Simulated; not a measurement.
# Si2, a composed functional: a self-consistent calculation at fixed positions

Program: an electronic-structure code (development build), plane waves with its own PAW datasets. The cell is a crystal's, with a point defect. It was generated, and needn't be a real material.

## Input

Lengths are in Å, energies in eV and positions fractional. Keys for the starting density, mixing and convergence are left out.

```yaml
crystal:
  lattice:
    - [3.831346, -0.004219, -0.022769]
    - [-1.919327, 3.398778, 0.037687]
    - [-0.024493, 0.032671, 4.208805]
  atoms:
    - { symbol: Si, position: [0.327474, 0.667293, 0.510838] }
    - { symbol: Si, position: [0.654235, 0.323981, 0.488447] }
kpoints:
  mp_grid: { grid: [3, 3, 3], shift: [0, 0, 0] }
magnetization:
  spin_polarized: false
scf:
  occupations: { method: fermi_dirac }
hamiltonian:
  pseudopotentials: { kind: paw }
  xc:
    exchange: pbe
    correlation: pbe
    exx: { coeff: 0.252, omega: 0.298 }
basis:
  ecutwfc: 420
```

## Result

The hybrid ran on the mesh above. Its free energy and density were then corrected to a 5×5×4 mesh, by adding the change that a PBE run showed between the two meshes.

- Free energy: -1271.1249 eV per cell, -635.5624 eV per atom (its zero depends on the PAW datasets)
- Valence electrons: 8
- k-points at the start of the run: 14
- Spin: not polarised

Electrons near each atom are the smooth valence density's integral over a sphere (radii in Å: Si 1.40). The spheres may overlap, only waves up to 11 Å⁻¹ are summed, and the values aren't ionic charges.

| Atom | Electrons |
|---|---|
| Si 1 | 3.53 |
| Si 2 | 3.53 |

Long-wave Fourier components of the smooth valence density, as its integral over the cell times exp(-iG·r), in electrons:

| h k l | d, Å | Re | Im |
|---|---|---|---|
| 0 0 1 | 4.208 | -4.04 | -0.01 |
| 0 1 0 | 3.396 | -1.39 | -0.04 |
| 1 -1 0 | 3.340 | -1.42 | -0.04 |
| 1 0 0 | 3.334 | -1.44 | -0.08 |
| 0 1 1 | 2.663 | 0.65 | 0.02 |
| 1 -1 -1 | 2.639 | 0.81 | 0.02 |
| 0 1 -1 | 2.623 | 0.76 | 0.02 |
| 1 0 -1 | 2.617 | 0.66 | 0.04 |
| 1 0 1 | 2.610 | 0.79 | 0.05 |
| 1 -1 1 | 2.594 | 0.63 | 0.02 |
| 0 0 2 | 2.104 | 0.50 | 0.00 |
| 1 -2 0 | 1.951 | -0.23 | 0.00 |
| 1 1 0 | 1.948 | -0.24 | -0.02 |
| 2 -1 0 | 1.916 | -0.24 | -0.02 |

This state isn't known to be the ground state.
